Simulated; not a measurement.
# Pr8Ge6, r2SCAN: a self-consistent calculation at fixed positions

Program: an electronic-structure code (development build), plane waves with its own PAW datasets. The cell matches entry 2310910 of the Crystallography Open Database, at 0.996 times its volume per atom.

## Input

Lengths are in Å, energies in eV and positions fractional. Keys for the starting density, mixing and convergence are left out.

```yaml
crystal:
  lattice:
    - [-4.57017504, 4.57017504, 4.57017504]
    - [4.57017504, -4.57017504, 4.57017504]
    - [4.57017504, 4.57017504, -4.57017504]
  atoms:
    - { symbol: Pr, position: [0.148, 0.148, 0.148] }
    - { symbol: Pr, position: [0.852, 0.5, 0.0] }
    - { symbol: Pr, position: [0.5, 0.0, 0.352] }
    - { symbol: Pr, position: [0.0, 0.852, 0.5] }
    - { symbol: Pr, position: [0.352, 0.5, 0.0] }
    - { symbol: Pr, position: [0.648, 0.648, 0.648] }
    - { symbol: Pr, position: [0.0, 0.352, 0.5] }
    - { symbol: Pr, position: [0.5, 0.0, 0.852] }
    - { symbol: Ge, position: [0.25, 0.625, 0.375] }
    - { symbol: Ge, position: [0.375, 0.25, 0.625] }
    - { symbol: Ge, position: [0.75, 0.875, 0.125] }
    - { symbol: Ge, position: [0.125, 0.75, 0.875] }
    - { symbol: Ge, position: [0.625, 0.375, 0.25] }
    - { symbol: Ge, position: [0.875, 0.125, 0.75] }
kpoints:
  mp_grid: { grid: [3, 3, 3], shift: [0.5, 0.5, 0.5] }
magnetization:
  spin_polarized: false
scf:
  occupations: { method: fermi_dirac, width: 0.1174 }
  lower_state_search: standard
hamiltonian:
  pseudopotentials: { kind: paw }
  xc: r2scan
basis:
  ecutwfc: 500
```

## Result

- Free energy: -81409.0935 eV per cell, -5814.9352 eV per atom (its zero depends on the PAW datasets)
- Energy extrapolated to zero smearing: -81407.5379 eV per cell
- Valence electrons: 188
- k-points at the start of the run: 4
- Spin: not polarised

Electrons near each atom are the smooth valence density's integral over a sphere (radii in Å: Pr 1.40, Ge 1.40). The spheres may overlap, only waves up to 11 Å⁻¹ are summed, and the values aren't ionic charges.

| Atom | Electrons |
|---|---|
| Pr 1 | 10.40 |
| Pr 2 | 10.40 |
| Pr 3 | 10.40 |
| Pr 4 | 10.40 |
| Pr 5 | 10.40 |
| Pr 6 | 10.40 |
| Pr 7 | 10.40 |
| Pr 8 | 10.40 |
| Ge 9 | 13.05 |
| Ge 10 | 13.05 |
| Ge 11 | 13.05 |
| Ge 12 | 13.05 |
| Ge 13 | 13.05 |
| Ge 14 | 13.05 |

Long-wave Fourier components of the smooth valence density, as its integral over the cell times exp(-iG·r), in electrons:

| h k l | d, Å | Re | Im |
|---|---|---|---|
| 2 -1 0 | 3.732 | -3.37 | 17.1 |
| 2 -1 -1 | 3.732 | -3.37 | 17.1 |
| 0 1 1 | 3.732 | 3.37 | 17.1 |
| 0 1 -2 | 3.732 | 3.37 | 17.1 |
| 0 2 -1 | 3.732 | -3.37 | 17.1 |
| 1 0 1 | 3.732 | 3.37 | 17.1 |
| 1 0 -2 | 3.732 | -3.37 | -17.1 |
| 1 1 0 | 3.732 | 3.37 | 17.1 |
| 1 1 -2 | 3.732 | -3.37 | -17.1 |
| 1 -2 0 | 3.732 | 3.37 | 17.1 |
| 1 -2 1 | 3.732 | -3.37 | -17.1 |
| 2 0 -1 | 3.732 | 3.37 | -17.1 |
| 0 0 2 | 3.232 | -2.66 | 0.00 |
| 0 2 0 | 3.232 | -2.66 | 0.00 |

This state isn't known to be the ground state.
